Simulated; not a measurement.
# Pt2Si2Nd, PBEsol with spin-orbit coupling: a self-consistent calculation at fixed positions

Program: an electronic-structure code (development build), plane waves with its own PAW datasets. The cell is a crystal's, with a point defect. It was generated, and needn't be a real material.

## Input

Lengths are in Å, energies in eV and positions fractional. Keys for the starting density, mixing and convergence are left out.

```yaml
crystal:
  lattice:
    - [-0.016367, 4.279573, 0.00086]
    - [4.302866, -0.016367, 0.000933]
    - [2.142172, 2.13061, -4.956158]
  atoms:
    - { symbol: Pt, position: [0.745667, 0.247075, 0.502377] }
    - { symbol: Si, position: [0.248119, 0.751401, 0.496249] }
    - { symbol: Pt, position: [0.373705, 0.359312, 0.251068] }
    - { symbol: Si, position: [0.616528, 0.633075, 0.746627] }
    - { symbol: Nd, position: [0.996052, 0.000229, 0.998233], spin: 3, spin_axis: [-0.00382, 0.99999, 0.0002] }
kpoints:
  mp_grid: { grid: [5, 5, 4], shift: [0.5, 0.5, 0.5] }
magnetization:
  noncollinear: true
  spin_orbit: true
scf:
  occupations: { method: fermi_dirac }
hamiltonian:
  pseudopotentials: { kind: paw_fr }
  xc: pbesol
basis:
  ecutwfc: 420
```

## Result

- Free energy: -33324.8866 eV per cell, -6664.9773 eV per atom (its zero depends on the PAW datasets)
- Energy extrapolated to zero smearing: -33324.7511 eV per cell
- Valence electrons: 58
- k-points at the start of the run: 100
- Spin: spinor wavefunctions
- Total spin moment of the cell: about (0.1, 0.6, 3.2) μB

Electrons near each atom are the smooth valence density's integral over a sphere (radii in Å: Pt 1.40, Si 1.40, Nd 1.40). The spheres may overlap, only waves up to 11 Å⁻¹ are summed, and the values aren't ionic charges. The spin moments are the program's own, under a smooth weight round each atom that overlaps its neighbours', so an atom can show some of a neighbour's spin and they needn't add up to the total.

| Atom | Electrons | Spin moment (x, y, z), μB |
|---|---|---|
| Pt 1 | 17.27 | 0.00, 0.00, -0.01 |
| Si 2 | 3.52 | 0.00, 0.00, -0.01 |
| Pt 3 | 17.33 | 0.00, 0.00, -0.01 |
| Si 4 | 3.63 | 0.00, 0.00, 0.01 |
| Nd 5 | 11.52 | 0.08, 0.58, 2.88 |

Long-wave Fourier components of the smooth valence density, as its integral over the cell times exp(-iG·r), in electrons:

| h k l | d, Å | Re | Im |
|---|---|---|---|
| 0 0 1 | 4.957 | -7.18 | -12.0 |
| 0 1 0 | 3.948 | -0.73 | -20.3 |
| 0 1 1 | 3.946 | -2.93 | 18.7 |
| 1 0 0 | 3.930 | -2.39 | 3.40 |
| 1 0 1 | 3.929 | -1.87 | -3.14 |
| 1 -1 0 | 3.046 | 6.55 | -0.83 |
| 1 1 1 | 3.023 | 6.48 | 0.99 |
| 0 1 -1 | 2.621 | 12.9 | 3.18 |
| 0 1 2 | 2.620 | 11.8 | -1.90 |
| 1 0 -1 | 2.616 | 13.0 | -14.7 |
| 1 0 2 | 2.615 | 12.6 | 15.2 |
| 1 -1 1 | 2.595 | 14.2 | -8.49 |
| 1 -1 -1 | 2.595 | 16.1 | 8.94 |
| 1 1 0 | 2.582 | 14.1 | 9.14 |

This state isn't known to be the ground state. An open f shell has many self-consistent states, and a run often ends in a higher one.
